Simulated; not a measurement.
# O8P2Sc2, PBE: a self-consistent calculation at fixed positions

Program: an electronic-structure code (development build), plane waves with its own PAW datasets. The cell is strained, with displaced atoms. It was generated, and needn't be a real material.

## Input

Lengths are in Å, energies in eV and positions fractional. Keys for the starting density, mixing and convergence are left out.

```yaml
crystal:
  lattice:
    - [-3.18919, 3.272654, 2.903551]
    - [3.195791, -3.179098, 2.804863]
    - [3.203648, 3.193555, -2.797372]
  atoms:
    - { symbol: O, position: [0.528762, 0.336008, 0.189958] }
    - { symbol: O, position: [0.102398, 0.430073, 0.346016] }
    - { symbol: O, position: [0.135048, 0.348889, 0.789587] }
    - { symbol: O, position: [0.072681, 0.758759, 0.678722] }
    - { symbol: O, position: [0.211714, 0.910341, 0.305786] }
    - { symbol: O, position: [0.671311, 0.473088, 0.801509] }
    - { symbol: O, position: [0.595034, 0.890076, 0.685115] }
    - { symbol: O, position: [0.652634, 0.869107, 0.190301] }
    - { symbol: P, position: [0.524051, 0.4691, 0.991555] }
    - { symbol: P, position: [0.266283, 0.766073, 0.529832] }
    - { symbol: Sc, position: [0.994953, 0.009021, 0.990826] }
    - { symbol: Sc, position: [0.746387, 0.235947, 0.478189] }
kpoints:
  mp_grid: { grid: [4, 4, 4], shift: [0.0, 0.5, 0.5] }
magnetization:
  spin_polarized: false
scf:
  occupations: { method: fermi_dirac }
  lower_state_search: "off"
hamiltonian:
  pseudopotentials: { kind: paw }
  xc: pbe
basis:
  ecutwfc: 420
```

## Result

- Free energy: -10332.7660 eV per cell, -861.0638 eV per atom (its zero depends on the PAW datasets)
- Energy extrapolated to zero smearing: -10332.7660 eV per cell
- Valence electrons: 80
- k-points at the start of the run: 32
- Spin: not polarised

Electrons near each atom are the smooth valence density's integral over a sphere (radii in Å: O 0.95, P 1.39, Sc 1.40). The spheres may overlap, only waves up to 11 Å⁻¹ are summed, and the values aren't ionic charges.

| Atom | Electrons |
|---|---|
| O 1 | 6.07 |
| O 2 | 6.07 |
| O 3 | 5.75 |
| O 4 | 6.04 |
| O 5 | 5.87 |
| O 6 | 6.03 |
| O 7 | 6.03 |
| O 8 | 5.80 |
| P 9 | 9.04 |
| P 10 | 10.73 |
| Sc 11 | 9.91 |
| Sc 12 | 10.48 |

Long-wave Fourier components of the smooth valence density, as the integral over the cell of the density times exp(-iG·r), in electrons:

| h k l | d, Å | Re | Im |
|---|---|---|---|
| 0 0 1 | 4.558 | -2.38 | 0.57 |
| 1 -1 0 | 4.537 | -2.16 | 0.68 |
| 1 0 0 | 4.349 | 3.59 | 4.11 |
| 0 1 0 | 4.264 | 2.93 | -2.77 |
| 1 0 -1 | 4.254 | 1.73 | -3.30 |
| 0 1 -1 | 4.210 | 5.73 | 4.13 |
| 1 -1 1 | 3.232 | 20.3 | 0.03 |
| 1 -1 -1 | 3.200 | 22.0 | -2.84 |
| 1 1 -1 | 2.853 | -0.77 | 0.67 |
| 1 0 1 | 2.610 | -2.05 | 3.96 |
| 2 -1 0 | 2.600 | -1.48 | 1.88 |
| 0 1 1 | 2.583 | -1.18 | -3.44 |
| 2 -1 -1 | 2.572 | 1.48 | -1.62 |
| 1 0 -2 | 2.549 | 0.95 | -3.27 |

This state isn't known to be the ground state.
